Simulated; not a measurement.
# Mn2Sn4, r2SCANh: a self-consistent calculation at fixed positions

Program: an electronic-structure code (development build), plane waves with its own PAW datasets. The cell matches entry 1524517 of the Crystallography Open Database, at 1.012 times its volume per atom.

## Input

Lengths are in Å, energies in eV and positions fractional. Keys for the starting density, mixing and convergence are left out.

```yaml
crystal:
  lattice:
    - [-3.34301357, 3.34301357, 2.73455398]
    - [3.34301357, -3.34301357, 2.73455398]
    - [3.34301357, 3.34301357, -2.73455398]
  atoms:
    - { symbol: Mn, position: [0.25, 0.25, 0.0], spin: 4.5 }
    - { symbol: Mn, position: [0.75, 0.75, 0.0], spin: 4.5 }
    - { symbol: Sn, position: [0.6623, 0.1623, 0.8246] }
    - { symbol: Sn, position: [0.1623, 0.3377, 0.5] }
    - { symbol: Sn, position: [0.3377, 0.8377, 0.1754] }
    - { symbol: Sn, position: [0.8377, 0.6623, 0.5] }
kpoints:
  mp_grid: { grid: [3, 3, 2], shift: [0, 0, 0] }
magnetization:
  spin_polarized: true
scf:
  occupations: { method: fermi_dirac }
hamiltonian:
  pseudopotentials: { kind: paw }
  xc: r2scanh
basis:
  ecutwfc: 500
```

## Result

The hybrid ran on the mesh above. Its free energy and density were then corrected to a 4×4×4 mesh, by adding the change that an r2SCAN run showed between the two meshes.

- Free energy: -31960.9127 eV per cell, -5326.8188 eV per atom (its zero depends on the PAW datasets)
- Valence electrons: 86
- Spin: collinear
- Total spin moment of the cell: about 7.4 μB

Electrons near each atom are the smooth valence density's integral over a sphere (radii in Å: Mn 1.40, Sn 1.40). The spheres may overlap, only waves up to 11 Å⁻¹ are summed, and the values aren't ionic charges. The spin moments are the program's own, from other spheres that don't overlap.

| Atom | Electrons | Spin moment, μB |
|---|---|---|
| Mn 1 | 14.29 | 3.92 |
| Mn 2 | 14.29 | 3.92 |
| Sn 3 | 12.29 | -0.06 |
| Sn 4 | 12.29 | -0.05 |
| Sn 5 | 12.29 | -0.06 |
| Sn 6 | 12.29 | -0.05 |

Long-wave Fourier components of the smooth valence density, as its integral over the cell times exp(-iG·r), in electrons:

| h k l | d, Å | Re | Im |
|---|---|---|---|
| 0 0 1 | 4.728 | 13.4 | 0.00 |
| 1 -1 0 | 4.728 | 13.4 | 0.00 |
| 1 -1 1 | 3.343 | 6.00 | 0.00 |
| 1 -1 -1 | 3.343 | 6.00 | 0.00 |
| 1 1 -1 | 2.735 | 10.5 | 0.00 |
| 0 1 1 | 2.624 | 21.8 | 0.00 |
| 0 1 -2 | 2.624 | -21.9 | 0.00 |
| 1 0 1 | 2.624 | -21.8 | 0.00 |
| 1 0 -2 | 2.624 | 21.9 | 0.00 |
| 1 -2 0 | 2.624 | -21.8 | 0.00 |
| 1 -2 1 | 2.624 | 21.8 | 0.00 |
| 2 -1 0 | 2.624 | 21.8 | 0.00 |
| 2 -1 -1 | 2.624 | -21.8 | 0.00 |
| 0 2 -1 | 2.367 | -24.5 | 0.00 |

This state isn't known to be the ground state.
